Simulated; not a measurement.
# PtEr2Si4Sn6, a composed functional +U: a self-consistent calculation at fixed positions

Program: an electronic-structure code (development build), plane waves with its own PAW datasets. The cell is a known structure type with other elements put in, at an estimated volume. It was generated, and needn't be a real material.

## Input

Lengths are in Å, energies in eV and positions fractional. Keys for the starting density, mixing and convergence are left out.

```yaml
crystal:
  lattice:
    - [4.593374, 0.0, 0.0]
    - [-2.296687, 3.977983, 0.0]
    - [-2.296687, 1.325994, 18.792367]
  atoms:
    - { symbol: Pt, position: [0.0, 0.0, 0.0] }
    - { symbol: Er, position: [0.43357, 0.56643, 0.30081] }
    - { symbol: Er, position: [0.56643, 0.43357, 0.69919] }
    - { symbol: Si, position: [0.13491, 0.86509, 0.40473] }
    - { symbol: Si, position: [0.86509, 0.13491, 0.59527] }
    - { symbol: Sn, position: [0.68206, 0.31794, 0.04608] }
    - { symbol: Sn, position: [0.31794, 0.68206, 0.95392] }
    - { symbol: Sn, position: [0.81494, 0.18506, 0.44472] }
    - { symbol: Sn, position: [0.18506, 0.81494, 0.55528] }
    - { symbol: Si, position: [0.73371, 0.26629, 0.20103] }
    - { symbol: Si, position: [0.26629, 0.73371, 0.79897] }
    - { symbol: Sn, position: [0.04996, 0.95004, 0.14988] }
    - { symbol: Sn, position: [0.95004, 0.04996, 0.85012] }
kpoints:
  mp_grid: { grid: [5, 5, 1], shift: [0.0, 0.0, 0.5] }
magnetization:
  spin_polarized: false
scf:
  occupations: { method: cold, width: 0.0875 }
hamiltonian:
  pseudopotentials: { kind: paw }
  xc: { exchange: r2scan, correlation: pbesol }
  hubbard:
    projectors: all-electron-ortho-atomic
    sites: [{ species: Er, l: f, u_eff: 2.19 }]
basis:
  ecutwfc: 500
```

## Result

- Free energy: -75618.1089 eV per cell, -5816.7776 eV per atom (its zero depends on the PAW datasets)
- Energy extrapolated to zero smearing: -75618.1075 eV per cell
- Valence electrons: 162
- k-points at the start of the run: 13 (the crystal's symmetry wasn't imposed)
- Spin: not polarised

Electrons near each atom are the smooth valence density's integral over a sphere (radii in Å: Pt 1.40, Er 1.40, Si 1.40, Sn 1.40). The spheres may overlap, only waves up to 11 Å⁻¹ are summed, and the values aren't ionic charges.

| Atom | Electrons |
|---|---|
| Pt 1 | 17.13 |
| Er 2 | 19.89 |
| Er 3 | 19.89 |
| Si 4 | 3.20 |
| Si 5 | 3.20 |
| Sn 6 | 12.26 |
| Sn 7 | 12.26 |
| Sn 8 | 12.23 |
| Sn 9 | 12.23 |
| Si 10 | 3.16 |
| Si 11 | 3.16 |
| Sn 12 | 12.18 |
| Sn 13 | 12.18 |

Eigenvalues of the Hubbard occupation matrices (for one spin):

- Er 2 4f: 0.00 0.98 0.98 0.99 1.00 1.00 1.00
- Er 3 4f: 0.00 0.98 0.98 0.99 1.00 1.00 1.00

Long-wave Fourier components of the smooth valence density, as its integral over the cell times exp(-iG·r), in electrons:

| h k l | d, Å | Re | Im |
|---|---|---|---|
| 0 0 1 | 18.792 | 16.8 | 0.00 |
| 0 0 2 | 9.396 | 14.3 | 0.00 |
| 0 0 3 | 6.264 | 24.8 | 0.00 |
| 0 0 4 | 4.698 | 18.2 | 0.00 |
| 0 1 0 | 3.968 | 3.44 | 0.00 |
| 1 0 0 | 3.968 | 3.44 | 0.00 |
| 1 -1 -1 | 3.968 | 3.40 | 0.00 |
| 0 1 1 | 3.939 | 21.0 | 0.00 |
| 1 0 -1 | 3.939 | 21.0 | 0.00 |
| 1 -1 0 | 3.939 | 21.0 | 0.00 |
| 0 1 -1 | 3.828 | 11.9 | 0.00 |
| 1 0 1 | 3.828 | 11.9 | 0.00 |
| 1 -1 -2 | 3.828 | 11.9 | 0.00 |
| 0 0 5 | 3.759 | -7.26 | 0.00 |

This state isn't known to be the ground state.
